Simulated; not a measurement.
# Pd4Li8O8, PBE: a self-consistent calculation at fixed positions

Program: an electronic-structure code (development build), plane waves with its own PAW datasets. The cell is a slab in vacuum. It was generated, and needn't be a real material.

## Input

Lengths are in Å, energies in eV and positions fractional. Keys for the starting density, mixing and convergence are left out.

```yaml
crystal:
  lattice:
    - [4.82237, 0.0, 0.0]
    - [2.547073, 4.69837, 0.0]
    - [0.0, 0.0, 21.028743]
  atoms:
    - { symbol: Pd, position: [0.096028, 0.987742, 0.026747] }
    - { symbol: Pd, position: [0.491787, 0.008809, 0.134575] }
    - { symbol: Pd, position: [0.936691, 0.033028, 0.24572] }
    - { symbol: Pd, position: [0.281025, 0.048577, 0.348378] }
    - { symbol: Li, position: [0.378814, 0.447273, 0.02251] }
    - { symbol: Li, position: [0.793859, 0.447368, 0.13085] }
    - { symbol: Li, position: [0.094739, 0.505511, 0.240436] }
    - { symbol: Li, position: [0.539378, 0.50536, 0.357976] }
    - { symbol: Li, position: [0.868308, 0.511149, 0.025712] }
    - { symbol: Li, position: [0.250661, 0.540485, 0.138634] }
    - { symbol: Li, position: [0.605723, 0.577844, 0.242783] }
    - { symbol: Li, position: [0.028035, 0.583662, 0.359608] }
    - { symbol: O, position: [0.45609, 0.720708, 0.083786] }
    - { symbol: O, position: [0.830212, 0.759032, 0.190327] }
    - { symbol: O, position: [0.219501, 0.762985, 0.293298] }
    - { symbol: O, position: [0.666364, 0.748603, 0.412584] }
    - { symbol: O, position: [0.139385, 0.278993, 0.075861] }
    - { symbol: O, position: [0.55885, 0.282051, 0.188721] }
    - { symbol: O, position: [0.96001, 0.313126, 0.301924] }
    - { symbol: O, position: [0.294733, 0.337262, 0.410279] }
kpoints:
  mp_grid: { grid: [4, 4, 1], shift: [0.0, 0.0, 0.0] }
magnetization:
  spin_polarized: false
scf:
  occupations: { method: fermi_dirac }
  lower_state_search: "off"
hamiltonian:
  pseudopotentials: { kind: paw }
  xc: pbe
basis:
  ecutwfc: 420
```

## Result

- Free energy: -34063.8392 eV per cell, -1703.1920 eV per atom (its zero depends on the PAW datasets)
- Energy extrapolated to zero smearing: -34063.6264 eV per cell
- Valence electrons: 144
- k-points at the start of the run: 10
- Spin: not polarised

Electrons near each atom are the smooth valence density's integral over a sphere (radii in Å: Pd 1.40, Li 1.40, O 0.95). The spheres may overlap, only waves up to 11 Å⁻¹ are summed, and the values aren't ionic charges.

| Atom | Electrons |
|---|---|
| Pd 1 | 17.45 |
| Pd 2 | 17.82 |
| Pd 3 | 18.11 |
| Pd 4 | 17.73 |
| Li 5 | 2.85 |
| Li 6 | 3.81 |
| Li 7 | 4.12 |
| Li 8 | 3.25 |
| Li 9 | 3.78 |
| Li 10 | 3.74 |
| Li 11 | 3.51 |
| Li 12 | 4.25 |
| O 13 | 5.72 |
| O 14 | 5.73 |
| O 15 | 5.85 |
| O 16 | 5.36 |
| O 17 | 5.76 |
| O 18 | 5.71 |
| O 19 | 5.82 |
| O 20 | 5.44 |

Long-wave Fourier components of the smooth valence density, as its integral over the cell times exp(-iG·r), in electrons:

| h k l | d, Å | Re | Im |
|---|---|---|---|
| 0 0 1 | 21.029 | 26.9 | -98.9 |
| 0 0 2 | 10.514 | -17.2 | -10.8 |
| 0 0 3 | 7.010 | 19.6 | -19.1 |
| 0 0 4 | 5.257 | -6.69 | -16.7 |
| 0 1 0 | 4.698 | 33.4 | -4.20 |
| 0 1 1 | 4.585 | 8.79 | -21.8 |
| 0 1 -1 | 4.585 | 16.7 | 23.7 |
| 1 1 0 | 4.340 | -2.54 | -20.1 |
| 0 1 2 | 4.290 | -3.56 | -3.37 |
| 0 1 -2 | 4.290 | -7.35 | 9.01 |
| 1 1 1 | 4.251 | 0.71 | -0.56 |
| 1 1 -1 | 4.251 | 18.9 | -6.01 |
| 1 0 0 | 4.239 | 6.50 | -20.2 |
| 0 0 5 | 4.206 | 8.43 | -4.62 |

This state isn't known to be the ground state.
